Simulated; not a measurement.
# K3TiF6, PBEsol: a self-consistent calculation at fixed positions

Program: an electronic-structure code (development build), plane waves with its own PAW datasets. The cell is a known structure type with other elements put in, at an estimated volume. It was generated, and needn't be a real material.

## Input

Lengths are in Å, energies in eV and positions fractional. Keys for the starting density, mixing and convergence are left out.

```yaml
crystal:
  lattice:
    - [0.0, 4.378013, 4.378013]
    - [4.378013, 0.0, 4.378013]
    - [4.378013, 4.378013, 0.0]
  atoms:
    - { symbol: K, position: [0.25, 0.25, 0.25] }
    - { symbol: K, position: [0.75, 0.75, 0.75] }
    - { symbol: K, position: [0.0, 0.0, 0.0] }
    - { symbol: Ti, position: [0.5, 0.5, 0.5] }
    - { symbol: F, position: [0.7098, 0.2902, 0.2902] }
    - { symbol: F, position: [0.2902, 0.7098, 0.2902] }
    - { symbol: F, position: [0.2902, 0.7098, 0.7098] }
    - { symbol: F, position: [0.7098, 0.2902, 0.7098] }
    - { symbol: F, position: [0.2902, 0.2902, 0.7098] }
    - { symbol: F, position: [0.7098, 0.7098, 0.2902] }
kpoints:
  mp_grid: { grid: [4, 4, 4], shift: [0.0, 0.0, 0.0] }
magnetization:
  spin_polarized: false
scf:
  occupations: { method: fermi_dirac }
  lower_state_search: "off"
hamiltonian:
  pseudopotentials: { kind: paw }
  xc: pbesol
basis:
  ecutwfc: 420
```

## Result

- Free energy: -11837.0774 eV per cell, -1183.7077 eV per atom (its zero depends on the PAW datasets)
- Energy extrapolated to zero smearing: -11836.9540 eV per cell
- Valence electrons: 81
- k-points at the start of the run: 8
- Spin: not polarised

Electrons near each atom are the smooth valence density's integral over a sphere (radii in Å: K 1.40, Ti 1.40, F 0.96). The spheres may overlap, only waves up to 11 Å⁻¹ are summed, and the values aren't ionic charges.

| Atom | Electrons |
|---|---|
| K 1 | 7.79 |
| K 2 | 7.79 |
| K 3 | 7.92 |
| Ti 4 | 13.15 |
| F 5 | 6.75 |
| F 6 | 6.75 |
| F 7 | 6.75 |
| F 8 | 6.75 |
| F 9 | 6.75 |
| F 10 | 6.75 |

Long-wave Fourier components of the smooth valence density, as its integral over the cell times exp(-iG·r), in electrons:

| h k l | d, Å | Re | Im |
|---|---|---|---|
| 0 0 1 | 5.055 | -12.4 | 0.00 |
| 0 1 0 | 5.055 | -12.4 | 0.00 |
| 1 0 0 | 5.055 | -12.4 | 0.00 |
| 1 1 1 | 5.055 | -12.4 | 0.00 |
| 0 1 1 | 4.378 | 16.9 | 0.00 |
| 1 0 1 | 4.378 | 16.9 | 0.00 |
| 1 1 0 | 4.378 | 16.9 | 0.00 |
| 1 2 1 | 3.096 | 14.5 | 0.00 |
| 2 1 1 | 3.096 | 14.5 | 0.00 |
| 0 1 -1 | 3.096 | 14.5 | 0.00 |
| 1 0 -1 | 3.096 | 14.5 | 0.00 |
| 1 1 2 | 3.096 | 14.5 | 0.00 |
| 1 -1 0 | 3.096 | 14.5 | 0.00 |
| 0 1 2 | 2.640 | -0.14 | 0.00 |

This state isn't known to be the ground state.
